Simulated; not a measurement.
# F6NaPb, r2SCAN: a self-consistent calculation at fixed positions

Program: an electronic-structure code (development build), plane waves with its own PAW datasets. The cell is a known structure type with other elements put in, at an estimated volume. It was generated, and needn't be a real material.

## Input

Lengths are in Å, energies in eV and positions fractional. Keys for the starting density, mixing and convergence are left out.

```yaml
crystal:
  lattice:
    - [4.783484, 0.0, 0.0]
    - [-0.56887, 4.749539, 0.0]
    - [-0.56887, -0.641073, 4.706074]
  atoms:
    - { symbol: F, position: [0.272, 0.272, 0.861] }
    - { symbol: F, position: [0.861, 0.272, 0.272] }
    - { symbol: F, position: [0.272, 0.861, 0.272] }
    - { symbol: F, position: [0.728, 0.728, 0.139] }
    - { symbol: F, position: [0.728, 0.139, 0.728] }
    - { symbol: F, position: [0.139, 0.728, 0.728] }
    - { symbol: Na, position: [0.5, 0.5, 0.5] }
    - { symbol: Pb, position: [0.0, 0.0, 0.0] }
kpoints:
  mp_grid: { grid: [4, 4, 4], shift: [0.0, 0.0, 0.0] }
magnetization:
  spin_polarized: false
scf:
  occupations: { method: tetrahedron }
  lower_state_search: "off"
hamiltonian:
  pseudopotentials: { kind: paw }
  xc: r2scan
basis:
  ecutwfc: 500
```

## Result

- Free energy: -18264.6176 eV per cell, -2283.0772 eV per atom (its zero depends on the PAW datasets)
- Valence electrons: 65
- k-points at the start of the run: 13
- Spin: not polarised

Electrons near each atom are the smooth valence density's integral over a sphere (radii in Å: F 0.96, Na 1.40, Pb 1.40). The spheres may overlap, only waves up to 11 Å⁻¹ are summed, and the values aren't ionic charges.

| Atom | Electrons |
|---|---|
| F 1 | 6.71 |
| F 2 | 6.71 |
| F 3 | 6.71 |
| F 4 | 6.71 |
| F 5 | 6.71 |
| F 6 | 6.71 |
| Na 7 | 8.18 |
| Pb 8 | 12.88 |

Long-wave Fourier components of the smooth valence density, as its integral over the cell times exp(-iG·r), in electrons:

| h k l | d, Å | Re | Im |
|---|---|---|---|
| 1 0 0 | 4.706 | 7.23 | 0.00 |
| 0 0 1 | 4.706 | 7.23 | 0.00 |
| 0 1 0 | 4.706 | 7.23 | 0.00 |
| 1 0 -1 | 3.578 | 7.29 | 0.00 |
| 1 -1 0 | 3.578 | 7.29 | 0.00 |
| 0 1 -1 | 3.578 | 7.29 | 0.00 |
| 0 1 1 | 3.124 | 18.7 | 0.00 |
| 1 0 1 | 3.124 | 18.7 | 0.00 |
| 1 1 0 | 3.124 | 18.7 | 0.00 |
| 1 1 -1 | 2.848 | 9.85 | 0.00 |
| 1 -1 1 | 2.848 | 9.85 | 0.00 |
| 1 -1 -1 | 2.848 | 9.85 | 0.00 |
| 1 1 1 | 2.411 | -23.6 | 0.00 |
| 2 0 0 | 2.353 | -7.90 | 0.00 |

This state isn't known to be the ground state.
